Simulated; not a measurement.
# H8I12O4K4, a composed functional: a self-consistent calculation at fixed positions

Program: an electronic-structure code (development build), plane waves with its own PAW datasets. The cell is a slab in vacuum. It was generated, and needn't be a real material.

## Input

Lengths are in Å, energies in eV and positions fractional. Keys for the starting density, mixing and convergence are left out.

```yaml
crystal:
  lattice:
    - [4.572571, 0.0, 0.0]
    - [0.432684, 10.308954, 0.0]
    - [0.0, 0.0, 24.167783]
  atoms:
    - { symbol: H, position: [0.445686, 0.811782, 0.309711] }
    - { symbol: H, position: [0.504283, 0.819167, 0.650804] }
    - { symbol: H, position: [0.909286, 0.210372, 0.142711] }
    - { symbol: H, position: [0.976045, 0.226721, 0.478271] }
    - { symbol: H, position: [0.434834, 0.661134, 0.300315] }
    - { symbol: H, position: [0.496339, 0.671989, 0.639637] }
    - { symbol: H, position: [0.904732, 0.354075, 0.133093] }
    - { symbol: H, position: [0.955021, 0.367435, 0.467106] }
    - { symbol: I, position: [0.429491, 0.038865, 0.18577] }
    - { symbol: I, position: [0.485057, 0.050753, 0.524498] }
    - { symbol: I, position: [0.895566, 0.971819, 0.016452] }
    - { symbol: I, position: [0.944512, 0.978086, 0.354366] }
    - { symbol: O, position: [0.447395, 0.740731, 0.281408] }
    - { symbol: O, position: [0.526909, 0.76266, 0.626587] }
    - { symbol: O, position: [0.915226, 0.270904, 0.113927] }
    - { symbol: O, position: [0.969008, 0.288862, 0.455233] }
    - { symbol: I, position: [0.995887, 0.460323, 0.322327] }
    - { symbol: I, position: [0.056657, 0.473231, 0.664122] }
    - { symbol: I, position: [0.456508, 0.549647, 0.153918] }
    - { symbol: I, position: [0.53125, 0.565091, 0.495617] }
    - { symbol: K, position: [0.927298, 0.77627, 0.228987] }
    - { symbol: K, position: [0.018552, 0.785964, 0.569137] }
    - { symbol: K, position: [0.411485, 0.243504, 0.05934] }
    - { symbol: K, position: [0.470018, 0.25162, 0.397244] }
    - { symbol: I, position: [0.211636, 0.247738, 0.255059] }
    - { symbol: I, position: [0.272717, 0.273379, 0.596022] }
    - { symbol: I, position: [0.675545, 0.763776, 0.084959] }
    - { symbol: I, position: [0.73766, 0.775123, 0.420994] }
kpoints:
  mp_grid: { grid: [4, 2, 1], shift: [0.5, 0.0, 0.0] }
magnetization:
  spin_polarized: false
scf:
  occupations: { method: fermi_dirac }
  lower_state_search: "off"
hamiltonian:
  pseudopotentials: { kind: paw }
  xc:
    exchange: { pbe: { weight: 1.0, kappa: 0.569, mu: 0.1562 } }
    correlation: { pbe: { weight: 1.0, beta: 0.0639 } }
basis:
  ecutwfc: 420
```

## Result

- Free energy: -97879.0347 eV per cell, -3495.6798 eV per atom (its zero depends on the PAW datasets)
- Energy extrapolated to zero smearing: -97879.0340 eV per cell
- Valence electrons: 272
- k-points at the start of the run: 4
- Spin: not polarised

Electrons near each atom are the smooth valence density's integral over a sphere (radii in Å: H 0.66, I 1.40, O 0.95, K 1.40). The spheres may overlap, only waves up to 11 Å⁻¹ are summed, and the values aren't ionic charges.

| Atom | Electrons |
|---|---|
| H 1 | 0.95 |
| H 2 | 1.49 |
| H 3 | 1.13 |
| H 4 | 1.41 |
| H 5 | 1.10 |
| H 6 | 0.94 |
| H 7 | 1.02 |
| H 8 | 1.37 |
| I 9 | 15.08 |
| I 10 | 15.07 |
| I 11 | 15.05 |
| I 12 | 15.07 |
| O 13 | 5.98 |
| O 14 | 6.09 |
| O 15 | 6.01 |
| O 16 | 6.21 |
| I 17 | 15.07 |
| I 18 | 15.07 |
| I 19 | 15.05 |
| I 20 | 15.05 |
| K 21 | 7.83 |
| K 22 | 7.81 |
| K 23 | 7.81 |
| K 24 | 7.82 |
| I 25 | 15.01 |
| I 26 | 15.00 |
| I 27 | 14.97 |
| I 28 | 15.00 |

Long-wave Fourier components of the smooth valence density, as its integral over the cell times exp(-iG·r), in electrons:

| h k l | d, Å | Re | Im |
|---|---|---|---|
| 0 0 1 | 24.168 | -56.5 | -89.8 |
| 0 0 2 | 12.084 | 20.9 | -49.7 |
| 0 1 0 | 10.309 | 3.38 | 0.68 |
| 0 1 1 | 9.482 | 21.4 | -9.42 |
| 0 1 -1 | 9.482 | 16.2 | 20.5 |
| 0 0 3 | 8.056 | 5.74 | 0.03 |
| 0 1 2 | 7.843 | 19.2 | 21.6 |
| 0 1 -2 | 7.843 | 25.2 | -1.77 |
| 0 1 3 | 6.348 | 18.1 | -1.65 |
| 0 1 -3 | 6.348 | -17.3 | -3.95 |
| 0 0 4 | 6.042 | -12.8 | -14.9 |
| 0 1 4 | 5.213 | 14.6 | -18.9 |
| 0 1 -4 | 5.213 | 24.6 | 11.3 |
| 0 2 0 | 5.154 | -9.11 | 6.70 |

This state isn't known to be the ground state.
